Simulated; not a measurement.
# NiS6Pt, RPBE: a self-consistent calculation at fixed positions

Program: an electronic-structure code (development build), plane waves with its own PAW datasets. The cell is a known structure type with other elements put in, at an estimated volume. It was generated, and needn't be a real material.

## Input

Lengths are in Å, energies in eV and positions fractional. Keys for the starting density, mixing and convergence are left out.

```yaml
crystal:
  lattice:
    - [5.90847077, 0.0, 0.0]
    - [-2.95423538, 5.11689079, 0.0]
    - [-2.95423538, 1.70563026, 5.46503574]
  atoms:
    - { symbol: Ni, position: [0.5, 0.5, 0.5] }
    - { symbol: S, position: [0.242, 0.118, 0.751] }
    - { symbol: S, position: [0.882, 0.373, 0.751] }
    - { symbol: S, position: [0.627, 0.758, 0.751] }
    - { symbol: S, position: [0.758, 0.882, 0.249] }
    - { symbol: S, position: [0.118, 0.627, 0.249] }
    - { symbol: S, position: [0.373, 0.242, 0.249] }
    - { symbol: Pt, position: [0.0, 0.0, 0.0] }
kpoints:
  mp_grid: { grid: [4, 4, 4], shift: [0.0, 0.0, 0.0] }
magnetization:
  spin_polarized: false
scf:
  occupations: { method: cold, width: 0.0424 }
  lower_state_search: "off"
hamiltonian:
  pseudopotentials: { kind: paw }
  xc: rpbe
basis:
  ecutwfc: 420
```

## Result

- Free energy: -23810.5195 eV per cell, -2976.3149 eV per atom (its zero depends on the PAW datasets)
- Energy extrapolated to zero smearing: -23810.5189 eV per cell
- Valence electrons: 72
- k-points at the start of the run: 14
- Spin: not polarised

Electrons near each atom are the smooth valence density's integral over a sphere (radii in Å: Ni 1.38, S 1.32, Pt 1.40). The spheres may overlap, only waves up to 11 Å⁻¹ are summed, and the values aren't ionic charges.

| Atom | Electrons |
|---|---|
| Ni 1 | 17.77 |
| S 2 | 5.20 |
| S 3 | 5.20 |
| S 4 | 5.20 |
| S 5 | 5.20 |
| S 6 | 5.20 |
| S 7 | 5.20 |
| Pt 8 | 17.59 |

Long-wave Fourier components of the smooth valence density, as its integral over the cell times exp(-iG·r), in electrons:

| h k l | d, Å | Re | Im |
|---|---|---|---|
| 0 0 1 | 5.465 | -0.99 | 0.00 |
| 0 1 0 | 4.885 | -0.63 | 0.00 |
| 1 -1 -1 | 4.885 | -0.63 | 0.00 |
| 1 0 0 | 4.885 | -0.63 | 0.00 |
| 0 1 1 | 4.341 | 32.2 | 0.00 |
| 1 -1 0 | 4.341 | 32.2 | 0.00 |
| 1 0 -1 | 4.341 | 32.2 | 0.00 |
| 0 1 -1 | 3.199 | 23.0 | 0.00 |
| 1 -1 -2 | 3.199 | 23.0 | 0.00 |
| 1 0 1 | 3.199 | 23.0 | 0.00 |
| 1 1 0 | 2.954 | 17.0 | 0.00 |
| 1 -2 -1 | 2.954 | 17.0 | 0.00 |
| 2 -1 -1 | 2.954 | 17.0 | 0.00 |
| 0 1 2 | 2.761 | -3.44 | 0.00 |

This state isn't known to be the ground state.
